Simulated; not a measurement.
# Bi2Pb2Te2SeS2, PBE: a self-consistent calculation at fixed positions

Program: an electronic-structure code (development build), plane waves with its own PAW datasets. The cell is a crystal's, with a point defect. It was generated, and needn't be a real material.

## Input

Lengths are in Å, energies in eV and positions fractional. Keys for the starting density, mixing and convergence are left out.

```yaml
crystal:
  lattice:
    - [2.140731, 3.814153, -0.06024]
    - [-2.170202, 3.831168, -0.093063]
    - [0.130612, -0.352199, 17.21554]
  atoms:
    - { symbol: Bi, position: [0.043289, 0.995057, 0.194336] }
    - { symbol: Bi, position: [0.982997, 0.036244, 0.807094] }
    - { symbol: Pb, position: [0.344108, 0.304254, 0.59823] }
    - { symbol: Pb, position: [0.658288, 0.645607, 0.408034] }
    - { symbol: Te, position: [0.359475, 0.26844, 0.895991] }
    - { symbol: Te, position: [0.623953, 0.757375, 0.097743] }
    - { symbol: Se, position: [0.313404, 0.32416, 0.303718] }
    - { symbol: S, position: [0.683118, 0.69882, 0.713224] }
    - { symbol: S, position: [0.938054, 0.004766, 0.500574] }
kpoints:
  mp_grid: { grid: [5, 5, 1], shift: [0.5, 0.0, 0.5] }
magnetization:
  spin_polarized: false
scf:
  occupations: { method: fermi_dirac }
hamiltonian:
  pseudopotentials: { kind: paw }
  xc: pbe
basis:
  ecutwfc: 420
```

## Result

- Free energy: -69841.4092 eV per cell, -7760.1566 eV per atom (its zero depends on the PAW datasets)
- Energy extrapolated to zero smearing: -69841.4042 eV per cell
- Valence electrons: 118
- k-points at the start of the run: 13
- Spin: not polarised

Electrons near each atom are the smooth valence density's integral over a sphere (radii in Å: Bi 1.40, Pb 1.40, Te 1.40, Se 1.40, S 1.32). The spheres may overlap, only waves up to 11 Å⁻¹ are summed, and the values aren't ionic charges.

| Atom | Electrons |
|---|---|
| Bi 1 | 12.71 |
| Bi 2 | 12.74 |
| Pb 3 | 11.80 |
| Pb 4 | 11.86 |
| Te 5 | 14.16 |
| Te 6 | 14.10 |
| Se 7 | 14.95 |
| S 8 | 5.18 |
| S 9 | 5.23 |

Long-wave Fourier components of the smooth valence density, as its integral over the cell times exp(-iG·r), in electrons:

| h k l | d, Å | Re | Im |
|---|---|---|---|
| 0 0 1 | 17.204 | 0.44 | -8.26 |
| 0 0 2 | 8.602 | -13.8 | 7.19 |
| 0 0 3 | 5.734 | -14.6 | 3.31 |
| 0 0 4 | 4.301 | -21.4 | -9.99 |
| 1 1 0 | 3.820 | -12.8 | 4.02 |
| 0 1 0 | 3.766 | 6.55 | -10.9 |
| 1 1 -1 | 3.762 | 8.42 | -7.27 |
| 1 0 0 | 3.743 | -9.08 | -8.97 |
| 0 1 -1 | 3.705 | 1.07 | -0.51 |
| 1 1 1 | 3.698 | -7.31 | 0.14 |
| 1 0 -1 | 3.662 | 0.26 | -2.93 |
| 0 1 1 | 3.654 | 21.6 | 7.53 |
| 1 0 1 | 3.652 | 2.08 | 3.84 |
| 1 1 -2 | 3.545 | -1.82 | -1.74 |

This state isn't known to be the ground state.
